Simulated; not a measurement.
# YTe, a composed functional: a self-consistent calculation at fixed positions

Program: an electronic-structure code (development build), plane waves with its own PAW datasets. The cell is a known structure type with other elements put in, then strained and with its atoms displaced. It was generated, and needn't be a real material.

## Input

Lengths are in Å, energies in eV and positions fractional. Keys for the starting density, mixing and convergence are left out.

```yaml
crystal:
  lattice:
    - [0.010755, 3.061249, 3.07813]
    - [3.0458, 0.015062, 3.073823]
    - [3.091375, 3.102517, -0.030513]
  atoms:
    - { symbol: "Y", position: [0.045602, 0.995444, 0.974624] }
    - { symbol: Te, position: [0.511504, 0.494789, 0.578756] }
kpoints:
  mp_grid: { grid: [5, 5, 5], shift: [0.0, 0.5, 0.5] }
magnetization:
  spin_polarized: false
scf:
  occupations: { method: fermi_dirac }
  lower_state_search: "off"
hamiltonian:
  pseudopotentials: { kind: paw }
  xc: { exchange: { slater: 0.44, pbe: 0.56 }, correlation: pbesol }
basis:
  ecutwfc: 420
```

## Result

- Free energy: -10690.2558 eV per cell, -5345.1279 eV per atom (its zero depends on the PAW datasets)
- Energy extrapolated to zero smearing: -10690.2306 eV per cell
- Valence electrons: 27
- k-points at the start of the run: 63
- Spin: not polarised

Electrons near each atom are the smooth valence density's integral over a sphere (radii in Å: Y 1.40, Te 1.40). The spheres may overlap, only waves up to 11 Å⁻¹ are summed, and the values aren't ionic charges.

| Atom | Electrons |
|---|---|
| Y 1 | 8.96 |
| Te 2 | 14.32 |

Long-wave Fourier components of the smooth valence density, as its integral over the cell times exp(-iG·r), in electrons:

| h k l | d, Å | Re | Im |
|---|---|---|---|
| 0 0 1 | 3.597 | -3.31 | 6.22 |
| 1 1 1 | 3.550 | -3.05 | 4.91 |
| 1 0 0 | 3.533 | -4.77 | -0.99 |
| 0 1 0 | 3.527 | -4.54 | -0.18 |
| 1 1 0 | 3.091 | 14.9 | -1.77 |
| 1 0 1 | 3.074 | 13.4 | -5.80 |
| 0 1 1 | 3.063 | 13.8 | -3.23 |
| 1 1 2 | 2.190 | 6.82 | -5.57 |
| 0 1 -1 | 2.189 | 9.17 | 2.96 |
| 1 0 -1 | 2.188 | 9.16 | 1.32 |
| 2 1 1 | 2.171 | 8.55 | -5.05 |
| 1 2 1 | 2.163 | 9.07 | -3.42 |
| 1 -1 0 | 2.150 | 9.59 | -1.68 |
| 1 1 -1 | 1.875 | -2.57 | -3.45 |

This state isn't known to be the ground state.
